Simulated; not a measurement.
# Al4C3, PBEsol: a self-consistent calculation at fixed positions

Program: an electronic-structure code (development build), plane waves with its own PAW datasets. The cell is strained, with displaced atoms. It was generated, and needn't be a real material.

## Input

Lengths are in Å, energies in eV and positions fractional. Keys for the starting density, mixing and convergence are left out.

```yaml
crystal:
  lattice:
    - [-0.044475, -1.636151, 2.903356]
    - [0.633313, -1.597967, -2.964904]
    - [8.693343, 0.196238, -0.01597]
  atoms:
    - { symbol: Al, position: [0.313936, 0.572627, 0.102085] }
    - { symbol: C, position: [0.155403, 0.389549, 0.333935] }
    - { symbol: Al, position: [0.925485, 0.765473, 0.393961] }
    - { symbol: Al, position: [0.726388, 0.354294, 0.892577] }
    - { symbol: C, position: [0.785105, 0.565845, 0.666921] }
    - { symbol: C, position: [0.024513, 0.052846, 0.971789] }
    - { symbol: Al, position: [0.128674, 0.292089, 0.607036] }
kpoints:
  mp_grid: { grid: [6, 6, 2], shift: [0.5, 0.0, 0.5] }
magnetization:
  spin_polarized: false
scf:
  occupations: { method: fermi_dirac }
  lower_state_search: "off"
hamiltonian:
  pseudopotentials: { kind: paw }
  xc: pbesol
basis:
  ecutwfc: 420
```

## Result

- Free energy: -2836.9827 eV per cell, -405.2832 eV per atom (its zero depends on the PAW datasets)
- Energy extrapolated to zero smearing: -2836.9718 eV per cell
- Valence electrons: 24
- k-points at the start of the run: 36
- Spin: not polarised

Electrons near each atom are the smooth valence density's integral over a sphere (radii in Å: Al 1.40, C 1.06). The spheres may overlap, only waves up to 11 Å⁻¹ are summed, and the values aren't ionic charges.

| Atom | Electrons |
|---|---|
| Al 1 | 2.54 |
| C 2 | 3.98 |
| Al 3 | 2.93 |
| Al 4 | 3.09 |
| C 5 | 4.00 |
| C 6 | 3.95 |
| Al 7 | 2.87 |

Long-wave Fourier components of the smooth valence density, as its integral over the cell times exp(-iG·r), in electrons:

| h k l | d, Å | Re | Im |
|---|---|---|---|
| 0 0 1 | 8.533 | -0.13 | 0.78 |
| 0 0 2 | 4.266 | 0.87 | 1.15 |
| 1 -1 0 | 2.933 | 3.26 | 0.64 |
| 0 1 1 | 2.881 | 2.58 | -0.61 |
| 1 -1 -1 | 2.876 | -2.65 | 0.11 |
| 0 1 0 | 2.859 | -2.45 | -1.57 |
| 0 0 3 | 2.844 | 6.96 | 1.18 |
| 1 0 0 | 2.823 | 4.58 | -0.04 |
| 1 0 1 | 2.746 | -2.81 | -0.71 |
| 1 -1 1 | 2.682 | 5.11 | 0.92 |
| 1 0 -1 | 2.619 | 4.19 | -0.12 |
| 0 1 2 | 2.617 | 5.54 | 0.65 |
| 0 1 -1 | 2.567 | 4.78 | -0.53 |
| 1 -1 -2 | 2.556 | 4.62 | -0.01 |

This state isn't known to be the ground state.
